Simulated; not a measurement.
# FeCo, PBEsol: a self-consistent calculation at fixed positions

Program: an electronic-structure code (development build), plane waves with its own PAW datasets. The cell is a known structure type with other elements put in, at an estimated volume, with no exact symmetry. It was generated, and needn't be a real material.

## Input

Lengths are in Å, energies in eV and positions fractional. Keys for the starting density, mixing and convergence are left out.

```yaml
crystal:
  lattice:
    - [3.49315184, 1.89723914, 1.75684403]
    - [1.65696567, 3.72540138, 1.84017636]
    - [1.70942897, 1.83096768, 3.68546315]
  atoms:
    - { symbol: Fe, position: [0.971742529, 0.052403292, 0.973305684], spin: 2.26, spin_axis: [0.0, 0.0, 1.0] }
    - { symbol: Co, position: [0.488136117, 0.500252762, 0.511191841], spin: 1.69, spin_axis: [0.75532, 0.0, 0.65536] }
kpoints:
  mp_grid: { grid: [8, 8, 8], shift: [0.5, 0.0, 0.5] }
magnetization:
  noncollinear: true
  spin_orbit: false
scf:
  occupations: { method: fermi_dirac, width: 0.0339 }
hamiltonian:
  pseudopotentials: { kind: paw }
  xc: pbesol
basis:
  ecutwfc: 420
```

## Result

The moments were held by a constraint that the input above leaves out: spin_locking {"lock_directions": true}.

- Free energy: -9541.3552 eV per cell, -4770.6776 eV per atom (its zero depends on the PAW datasets)
- Energy extrapolated to zero smearing: -9541.3501 eV per cell
- Valence electrons: 33
- k-points at the start of the run: 256
- Spin: spinor wavefunctions
- Total spin moment of the cell: about (1.2, 0.0, 3.7) μB

Electrons near each atom are the smooth valence density's integral over a sphere (radii in Å: Fe 1.40, Co 1.39). The spheres may overlap, only waves up to 11 Å⁻¹ are summed, and the values aren't ionic charges. The spin moments are the program's own, under a smooth weight round each atom that overlaps its neighbours', so an atom can show some of a neighbour's spin and they needn't add up to the total.

| Atom | Electrons | Spin moment (x, y, z), μB |
|---|---|---|
| Fe 1 | 15.73 | 0.00, 0.00, 2.56 |
| Co 2 | 16.70 | 1.24, 0.00, 1.10 |

Long-wave Fourier components of the smooth valence density, as its integral over the cell times exp(-iG·r), in electrons:

| h k l | d, Å | Re | Im |
|---|---|---|---|
| 1 1 1 | 4.153 | -1.12 | 0.17 |
| 0 0 1 | 2.265 | -1.28 | 2.31 |
| 0 1 0 | 2.241 | -1.68 | -2.99 |
| 1 0 0 | 2.191 | -1.30 | 0.84 |
| 0 1 1 | 2.150 | 18.9 | -2.16 |
| 1 1 0 | 2.142 | 18.8 | -0.61 |
| 1 0 1 | 2.103 | 18.1 | 3.00 |
| 2 2 2 | 2.076 | 18.4 | 0.33 |
| 1 1 2 | 1.864 | 16.5 | 0.82 |
| 1 2 1 | 1.863 | 16.3 | -2.38 |
| 2 1 1 | 1.778 | 15.7 | 2.07 |
| 1 2 2 | 1.714 | -1.20 | -0.45 |
| 2 2 1 | 1.673 | -1.17 | -1.52 |
| 2 1 2 | 1.646 | -1.56 | 2.31 |
